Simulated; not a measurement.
# Bi2I2F2, PBEsol: a self-consistent calculation at fixed positions

Program: an electronic-structure code (development build), plane waves with its own PAW datasets. The cell is a known structure type with other elements put in, then strained and with its atoms displaced. It was generated, and needn't be a real material.

## Input

Lengths are in Å, energies in eV and positions fractional. Keys for the starting density, mixing and convergence are left out.

```yaml
crystal:
  lattice:
    - [4.100151, -0.149921, -0.057603]
    - [-0.149921, 4.282485, -0.036707]
    - [-0.119627, -0.076231, 8.830596]
  atoms:
    - { symbol: Bi, position: [0.253447, 0.232161, 0.177815] }
    - { symbol: Bi, position: [0.729537, 0.771161, 0.843731] }
    - { symbol: I, position: [0.201307, 0.253265, 0.666017] }
    - { symbol: I, position: [0.772533, 0.742706, 0.34226] }
    - { symbol: F, position: [0.761344, 0.218799, 0.009355] }
    - { symbol: F, position: [0.233235, 0.759695, 0.991336] }
kpoints:
  mp_grid: { grid: [5, 4, 2], shift: [0.0, 0.5, 0.0] }
magnetization:
  spin_polarized: false
scf:
  occupations: { method: fermi_dirac, width: 0.0332 }
  lower_state_search: "off"
hamiltonian:
  pseudopotentials: { kind: paw }
  xc: pbesol
basis:
  ecutwfc: 420
```

## Result

- Free energy: -40949.4849 eV per cell, -6824.9141 eV per atom (its zero depends on the PAW datasets)
- Energy extrapolated to zero smearing: -40949.4766 eV per cell
- Valence electrons: 78
- k-points at the start of the run: 20
- Spin: not polarised

Electrons near each atom are the smooth valence density's integral over a sphere (radii in Å: Bi 1.40, I 1.40, F 0.96). The spheres may overlap, only waves up to 11 Å⁻¹ are summed, and the values aren't ionic charges.

| Atom | Electrons |
|---|---|
| Bi 1 | 12.56 |
| Bi 2 | 12.55 |
| I 3 | 15.05 |
| I 4 | 15.04 |
| F 5 | 6.64 |
| F 6 | 6.64 |

Long-wave Fourier components of the smooth valence density, as its integral over the cell times exp(-iG·r), in electrons:

| h k l | d, Å | Re | Im |
|---|---|---|---|
| 0 0 1 | 8.827 | 10.5 | -0.53 |
| 0 0 2 | 4.413 | -9.86 | 1.97 |
| 0 1 0 | 4.274 | 3.26 | 0.02 |
| 1 0 0 | 4.091 | 5.09 | 0.34 |
| 0 1 -1 | 3.875 | -0.13 | 0.40 |
| 0 1 1 | 3.819 | 6.34 | 0.97 |
| 1 0 -1 | 3.753 | -6.34 | -0.54 |
| 1 0 1 | 3.672 | 1.48 | 1.20 |
| 0 1 -2 | 3.099 | 34.1 | 3.01 |
| 1 -1 0 | 3.067 | 24.8 | 2.92 |
| 1 0 -2 | 3.044 | 29.3 | 4.77 |
| 0 1 2 | 3.042 | -32.1 | 2.81 |
| 1 0 2 | 2.959 | -29.8 | 0.49 |
| 0 0 3 | 2.942 | 15.3 | 1.47 |

This state isn't known to be the ground state.
